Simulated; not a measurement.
# SeHo, PBE with spin-orbit coupling: a self-consistent calculation at fixed positions

Program: an electronic-structure code (development build), plane waves with its own PAW datasets. The cell is a known structure type with other elements put in, then strained and with its atoms displaced. It was generated, and needn't be a real material.

## Input

Lengths are in Å, energies in eV and positions fractional. Keys for the starting density, mixing and convergence are left out.

```yaml
crystal:
  lattice:
    - [0.032015, 2.798934, 2.720337]
    - [2.682893, -0.004385, 2.756737]
    - [2.800953, 2.953394, -0.122444]
  atoms:
    - { symbol: Se, position: [0.45972, 0.475078, 0.537515] }
    - { symbol: Ho, position: [0.972147, 0.969687, 0.058648], spin: 4, spin_axis: [0.68782, 0.72526, -0.03007] }
kpoints:
  mp_grid: { grid: [6, 6, 5], shift: [0.5, 0.5, 0.0] }
magnetization:
  noncollinear: true
  spin_orbit: true
scf:
  occupations: { method: fermi_dirac, width: 0.1374 }
hamiltonian:
  pseudopotentials: { kind: paw_fr }
  xc: pbe
basis:
  ecutwfc: 420
```

## Result

- Free energy: -16805.3096 eV per cell, -8402.6548 eV per atom (its zero depends on the PAW datasets)
- Energy extrapolated to zero smearing: -16805.2214 eV per cell
- Valence electrons: 37
- k-points at the start of the run: 180
- Spin: spinor wavefunctions
- Total spin moment of the cell: about (3.0, 1.1, 0.1) μB

Electrons near each atom are the smooth valence density's integral over a sphere (radii in Å: Se 1.40, Ho 1.40). The spheres may overlap, only waves up to 11 Å⁻¹ are summed, and the values aren't ionic charges. The spin moments are the program's own, under a smooth weight round each atom that overlaps its neighbours', so an atom can show some of a neighbour's spin and they needn't add up to the total.

| Atom | Electrons | Spin moment (x, y, z), μB |
|---|---|---|
| Se 1 | 15.33 | 0.00, 0.00, 0.00 |
| Ho 2 | 19.06 | 2.92, 1.02, 0.09 |

Long-wave Fourier components of the smooth valence density, as its integral over the cell times exp(-iG·r), in electrons:

| h k l | d, Å | Re | Im |
|---|---|---|---|
| 0 0 1 | 3.383 | 2.20 | -2.53 |
| 0 1 0 | 3.196 | 2.64 | 0.90 |
| 1 1 1 | 3.194 | 2.93 | -2.02 |
| 1 0 0 | 3.148 | 2.88 | -0.39 |
| 1 0 1 | 2.872 | 23.6 | -2.35 |
| 1 1 0 | 2.796 | 21.6 | 8.76 |
| 0 1 1 | 2.722 | 22.6 | -3.04 |
| 0 1 -1 | 2.060 | 15.7 | 8.22 |
| 1 1 2 | 2.029 | 16.8 | -3.95 |
| 1 0 -1 | 1.979 | 14.7 | 8.39 |
| 2 1 1 | 1.951 | 15.9 | 4.70 |
| 1 -1 0 | 1.926 | 16.4 | 0.58 |
| 1 2 1 | 1.923 | 15.8 | 4.08 |
| 1 0 2 | 1.778 | 0.16 | -2.81 |

This state isn't known to be the ground state. An open f shell has many self-consistent states, and a run often ends in a higher one.
